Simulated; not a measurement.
# AuAl2, a composed functional: a self-consistent calculation at fixed positions

Program: an electronic-structure code (development build), plane waves with its own PAW datasets. The cell is strained, with displaced atoms. It was generated, and needn't be a real material.

## Input

Lengths are in Å, energies in eV and positions fractional. Keys for the starting density, mixing and convergence are left out.

```yaml
crystal:
  lattice:
    - [0.116671, 2.950253, 3.092539]
    - [2.940305, 0.209633, 2.999577]
    - [3.125105, 3.042092, 0.024832]
  atoms:
    - { symbol: Au, position: [0.981177, 0.008118, 0.0199] }
    - { symbol: Al, position: [0.237853, 0.230459, 0.250781] }
    - { symbol: Al, position: [0.732726, 0.744914, 0.742679] }
kpoints:
  mp_grid: { grid: [3, 3, 3], shift: [0, 0, 0] }
magnetization:
  spin_polarized: false
scf:
  occupations: { method: fermi_dirac }
hamiltonian:
  pseudopotentials: { kind: paw }
  xc:
    exchange: pbe
    correlation: pbe
    exx: { coeff: 0.403, omega: 0.121 }
basis:
  ecutwfc: 420
```

## Result

The hybrid ran on the mesh above. Its free energy and density were then corrected to a 5×6×5 mesh, by adding the change that a PBE run showed between the two meshes.

- Free energy: -14231.4857 eV per cell, -4743.8286 eV per atom (its zero depends on the PAW datasets)
- Valence electrons: 25
- k-points at the start of the run: 14
- Spin: not polarised

Electrons near each atom are the smooth valence density's integral over a sphere (radii in Å: Au 1.40, Al 1.40). The spheres may overlap, only waves up to 11 Å⁻¹ are summed, and the values aren't ionic charges.

| Atom | Electrons |
|---|---|
| Au 1 | 18.36 |
| Al 2 | 2.26 |
| Al 3 | 2.32 |

Long-wave Fourier components of the smooth valence density, as its integral over the cell times exp(-iG·r), in electrons:

| h k l | d, Å | Re | Im |
|---|---|---|---|
| 1 1 1 | 3.560 | 13.4 | -0.80 |
| 0 0 1 | 3.518 | 13.1 | -1.67 |
| 1 0 0 | 3.369 | 12.7 | 1.52 |
| 0 1 0 | 3.231 | 12.5 | -0.65 |
| 1 1 0 | 3.031 | 10.8 | 0.61 |
| 0 1 1 | 2.962 | 10.5 | -2.14 |
| 1 0 1 | 2.878 | 10.5 | -0.16 |
| 1 1 2 | 2.180 | 7.62 | -1.47 |
| 1 0 -1 | 2.146 | 7.36 | 1.86 |
| 2 1 1 | 2.132 | 7.48 | 0.42 |
| 1 2 1 | 2.091 | 7.21 | -0.86 |
| 0 1 -1 | 2.045 | 6.93 | 0.52 |
| 1 -1 0 | 1.965 | 6.33 | 1.12 |
| 0 1 2 | 1.845 | 5.65 | -1.79 |

This state isn't known to be the ground state.
